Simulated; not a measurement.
# S4Tm2Li2, PBE +U: a self-consistent calculation at fixed positions

Program: an electronic-structure code (development build), plane waves with its own PAW datasets. The cell is a known structure type with other elements put in, at an estimated volume. It was generated, and needn't be a real material.

## Input

Lengths are in Å, energies in eV and positions fractional. Keys for the starting density, mixing and convergence are left out.

```yaml
crystal:
  lattice:
    - [3.73651199, 6.47182116, 0.0]
    - [-1.86825599, 3.23591058, 0.0]
    - [0.0, -2.15727339, 6.31763563]
  atoms:
    - { symbol: S, position: [0.129, 0.258, 0.774] }
    - { symbol: S, position: [0.629, 0.258, 0.774] }
    - { symbol: S, position: [0.371, 0.742, 0.226] }
    - { symbol: S, position: [0.871, 0.742, 0.226] }
    - { symbol: Tm, position: [0.0, 0.0, 0.0], spin: 2.0 }
    - { symbol: Tm, position: [0.5, 0.0, 0.0], spin: -2.0 }
    - { symbol: Li, position: [0.25, 0.5, 0.5] }
    - { symbol: Li, position: [0.75, 0.5, 0.5] }
kpoints:
  mp_grid: { grid: [3, 6, 3], shift: [0.5, 0.5, 0.5] }
magnetization:
  spin_polarized: true
scf:
  occupations: { method: fermi_dirac }
hamiltonian:
  pseudopotentials: { kind: paw }
  xc: pbe
  hubbard:
    projectors: all-electron-ortho-atomic
    sites: [{ species: Tm, l: f, u_eff: 4.65 }]
basis:
  ecutwfc: 420
```

## Result

- Free energy: -29852.5444 eV per cell, -3731.5680 eV per atom (its zero depends on the PAW datasets)
- Energy extrapolated to zero smearing: -29852.5430 eV per cell
- Valence electrons: 76
- k-points at the start of the run: 27
- Spin: collinear
- Total spin moment of the cell: about 0.0 μB

Electrons near each atom are the smooth valence density's integral over a sphere (radii in Å: S 1.32, Tm 1.40, Li 1.40). The spheres may overlap, only waves up to 11 Å⁻¹ are summed, and the values aren't ionic charges. The spin moments are the program's own, from other spheres that don't overlap.

| Atom | Electrons | Spin moment, μB |
|---|---|---|
| S 1 | 5.52 | 0.00 |
| S 2 | 5.52 | 0.00 |
| S 3 | 5.52 | 0.00 |
| S 4 | 5.52 | 0.00 |
| Tm 5 | 20.99 | 1.92 |
| Tm 6 | 20.99 | -1.92 |
| Li 7 | 2.48 | 0.00 |
| Li 8 | 2.48 | 0.00 |

Long-wave Fourier components of the smooth valence density, as its integral over the cell times exp(-iG·r), in electrons:

| h k l | d, Å | Re | Im |
|---|---|---|---|
| 0 0 1 | 6.318 | 39.1 | 0.00 |
| 2 0 0 | 3.190 | 27.9 | 0.00 |
| 0 1 0 | 3.190 | 27.9 | 0.00 |
| 2 1 -1 | 3.190 | 27.9 | 0.00 |
| 0 0 2 | 3.159 | 24.7 | 0.00 |
| 2 0 -1 | 3.062 | 24.1 | 0.00 |
| 2 1 0 | 3.062 | 24.1 | 0.00 |
| 0 1 -1 | 3.062 | 24.1 | 0.00 |
| 2 0 1 | 2.672 | 40.8 | 0.00 |
| 0 1 1 | 2.672 | 40.8 | 0.00 |
| 2 1 -2 | 2.672 | 40.8 | 0.00 |
| 2 0 -2 | 2.461 | 22.2 | 0.00 |
| 0 1 -2 | 2.461 | 22.2 | 0.00 |
| 2 1 1 | 2.461 | 22.2 | 0.00 |

This state isn't known to be the ground state. An open f shell has many self-consistent states, and a run often ends in a higher one.
